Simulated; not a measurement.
# InCs2Cl6, a composed functional: a self-consistent calculation at fixed positions

Program: an electronic-structure code (development build), plane waves with its own PAW datasets. The cell is a known structure type with other elements put in, then strained and with its atoms displaced. It was generated, and needn't be a real material.

## Input

Lengths are in Å, energies in eV and positions fractional. Keys for the starting density, mixing and convergence are left out.

```yaml
crystal:
  lattice:
    - [-0.05175, 5.262337, 5.106741]
    - [5.196998, -0.02271, 5.0777]
    - [5.160431, 5.196729, 0.013858]
  atoms:
    - { symbol: In, position: [0.975704, 0.047612, 0.974275] }
    - { symbol: Cs, position: [0.2017, 0.257411, 0.273835] }
    - { symbol: Cs, position: [0.723595, 0.727636, 0.772872] }
    - { symbol: Cl, position: [0.76895, 0.249583, 0.260622] }
    - { symbol: Cl, position: [0.288339, 0.749784, 0.230069] }
    - { symbol: Cl, position: [0.237311, 0.784897, 0.764163] }
    - { symbol: Cl, position: [0.73567, 0.254479, 0.7758] }
    - { symbol: Cl, position: [0.209322, 0.25752, 0.73043] }
    - { symbol: Cl, position: [0.767255, 0.725865, 0.27883] }
kpoints:
  mp_grid: { grid: [3, 3, 3], shift: [0.0, 0.5, 0.5] }
magnetization:
  spin_polarized: false
scf:
  occupations: { method: fermi_dirac, width: 0.1314 }
  lower_state_search: "off"
hamiltonian:
  pseudopotentials: { kind: paw }
  xc: { exchange: pbe, correlation: pbe }
basis:
  ecutwfc: 420
```

## Result

- Free energy: -23427.8174 eV per cell, -2603.0908 eV per atom (its zero depends on the PAW datasets)
- Energy extrapolated to zero smearing: -23427.6207 eV per cell
- Valence electrons: 73
- k-points at the start of the run: 14
- Spin: not polarised

Electrons near each atom are the smooth valence density's integral over a sphere (radii in Å: In 1.40, Cs 1.40, Cl 1.28). The spheres may overlap, only waves up to 11 Å⁻¹ are summed, and the values aren't ionic charges.

| Atom | Electrons |
|---|---|
| In 1 | 11.56 |
| Cs 2 | 6.70 |
| Cs 3 | 6.70 |
| Cl 4 | 6.16 |
| Cl 5 | 6.07 |
| Cl 6 | 6.18 |
| Cl 7 | 6.27 |
| Cl 8 | 6.28 |
| Cl 9 | 6.10 |

Long-wave Fourier components of the smooth valence density, as its integral over the cell times exp(-iG·r), in electrons:

| h k l | d, Å | Re | Im |
|---|---|---|---|
| 1 0 0 | 6.032 | 13.0 | 2.14 |
| 0 1 0 | 5.987 | 9.10 | -3.45 |
| 1 1 1 | 5.954 | 14.1 | 0.42 |
| 0 0 1 | 5.932 | 10.7 | 1.74 |
| 1 0 1 | 5.240 | 8.51 | 2.61 |
| 0 1 1 | 5.204 | 9.75 | 1.74 |
| 1 1 0 | 5.085 | 9.84 | -8.58 |
| 1 -1 0 | 3.724 | 7.12 | 5.39 |
| 2 1 1 | 3.664 | 8.37 | 2.73 |
| 1 1 2 | 3.662 | 7.79 | 5.61 |
| 1 0 -1 | 3.642 | 7.13 | 1.10 |
| 0 1 -1 | 3.634 | 7.26 | -3.30 |
| 1 2 1 | 3.632 | 8.12 | -0.60 |
| 2 0 1 | 3.172 | 12.6 | 3.24 |

This state isn't known to be the ground state.
